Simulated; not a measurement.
# Pd8As16, PBE: a self-consistent calculation at fixed positions

Program: an electronic-structure code (development build), plane waves with its own PAW datasets. The cell is disordered. It was generated, and needn't be a real material.

## Input

Lengths are in Å, energies in eV and positions fractional. Keys for the starting density, mixing and convergence are left out.

```yaml
crystal:
  lattice:
    - [7.172251, 0.83506, 0.763029]
    - [-0.85523, 7.53849, 0.785558]
    - [0.787892, -0.904004, 7.922355]
  atoms:
    - { symbol: Pd, position: [0.584463, 0.408556, 0.794712] }
    - { symbol: Pd, position: [0.606238, 0.556679, 0.11431] }
    - { symbol: Pd, position: [0.91563, 0.767888, 0.029986] }
    - { symbol: Pd, position: [0.937438, 0.367207, 0.13721] }
    - { symbol: Pd, position: [0.174927, 0.114614, 0.301674] }
    - { symbol: Pd, position: [0.245512, 0.698357, 0.14676] }
    - { symbol: Pd, position: [0.813246, 0.006146, 0.801164] }
    - { symbol: Pd, position: [0.97947, 0.404822, 0.479542] }
    - { symbol: As, position: [0.634428, 0.197941, 0.071354] }
    - { symbol: As, position: [0.599054, 0.840366, 0.539652] }
    - { symbol: As, position: [0.431197, 0.090187, 0.864196] }
    - { symbol: As, position: [0.178664, 0.891357, 0.784695] }
    - { symbol: As, position: [0.495774, 0.922379, 0.260274] }
    - { symbol: As, position: [0.703174, 0.170163, 0.546084] }
    - { symbol: As, position: [0.481801, 0.751073, 0.848959] }
    - { symbol: As, position: [0.908912, 0.67036, 0.707613] }
    - { symbol: As, position: [0.385799, 0.572701, 0.590354] }
    - { symbol: As, position: [0.357787, 0.094567, 0.563427] }
    - { symbol: As, position: [0.207151, 0.815833, 0.469217] }
    - { symbol: As, position: [0.910225, 0.724284, 0.363044] }
    - { symbol: As, position: [0.316275, 0.351279, 0.06937] }
    - { symbol: As, position: [0.505508, 0.3339, 0.365746] }
    - { symbol: As, position: [0.145042, 0.506455, 0.858248] }
    - { symbol: As, position: [0.829345, 0.033069, 0.255286] }
kpoints:
  mp_grid: { grid: [3, 3, 3], shift: [0.5, 0.0, 0.0] }
magnetization:
  spin_polarized: false
scf:
  occupations: { method: fermi_dirac }
  lower_state_search: "off"
hamiltonian:
  pseudopotentials: { kind: paw }
  xc: pbe
basis:
  ecutwfc: 420
```

## Result

- Free energy: -133473.1285 eV per cell, -5561.3804 eV per atom (its zero depends on the PAW datasets)
- Energy extrapolated to zero smearing: -133472.9272 eV per cell
- Valence electrons: 384
- k-points at the start of the run: 14
- Spin: not polarised

Electrons near each atom are the smooth valence density's integral over a sphere (radii in Å: Pd 1.40, As 1.40). The spheres may overlap, only waves up to 11 Å⁻¹ are summed, and the values aren't ionic charges.

| Atom | Electrons |
|---|---|
| Pd 1 | 17.28 |
| Pd 2 | 17.24 |
| Pd 3 | 17.31 |
| Pd 4 | 17.18 |
| Pd 5 | 17.25 |
| Pd 6 | 17.26 |
| Pd 7 | 17.22 |
| Pd 8 | 17.13 |
| As 9 | 14.24 |
| As 10 | 14.25 |
| As 11 | 14.22 |
| As 12 | 14.19 |
| As 13 | 14.13 |
| As 14 | 14.19 |
| As 15 | 14.09 |
| As 16 | 13.99 |
| As 17 | 14.16 |
| As 18 | 14.33 |
| As 19 | 14.27 |
| As 20 | 14.07 |
| As 21 | 14.14 |
| As 22 | 14.11 |
| As 23 | 14.00 |
| As 24 | 14.17 |

Long-wave Fourier components of the smooth valence density, as the integral over the cell of the density times exp(-iG·r), in electrons:

| h k l | d, Å | Re | Im |
|---|---|---|---|
| 0 0 1 | 7.867 | 3.86 | -9.72 |
| 0 1 0 | 7.625 | 4.71 | 15.3 |
| 1 0 0 | 7.130 | -21.5 | 1.74 |
| 1 0 1 | 5.861 | -1.77 | -12.0 |
| 0 1 -1 | 5.541 | -2.72 | 0.84 |
| 0 1 1 | 5.412 | -42.2 | 1.28 |
| 1 1 0 | 5.255 | 4.57 | 29.5 |
| 1 -1 0 | 5.162 | -24.5 | -18.4 |
| 1 0 -1 | 4.848 | -2.15 | 22.4 |
| 1 -1 1 | 4.653 | 20.1 | -2.48 |
| 1 1 1 | 4.640 | -5.13 | 22.7 |
| 1 1 -1 | 4.142 | 23.5 | 14.8 |
| 1 -1 -1 | 4.042 | 8.73 | 5.03 |
| 0 0 2 | 3.934 | -7.55 | -4.46 |

This state isn't known to be the ground state.
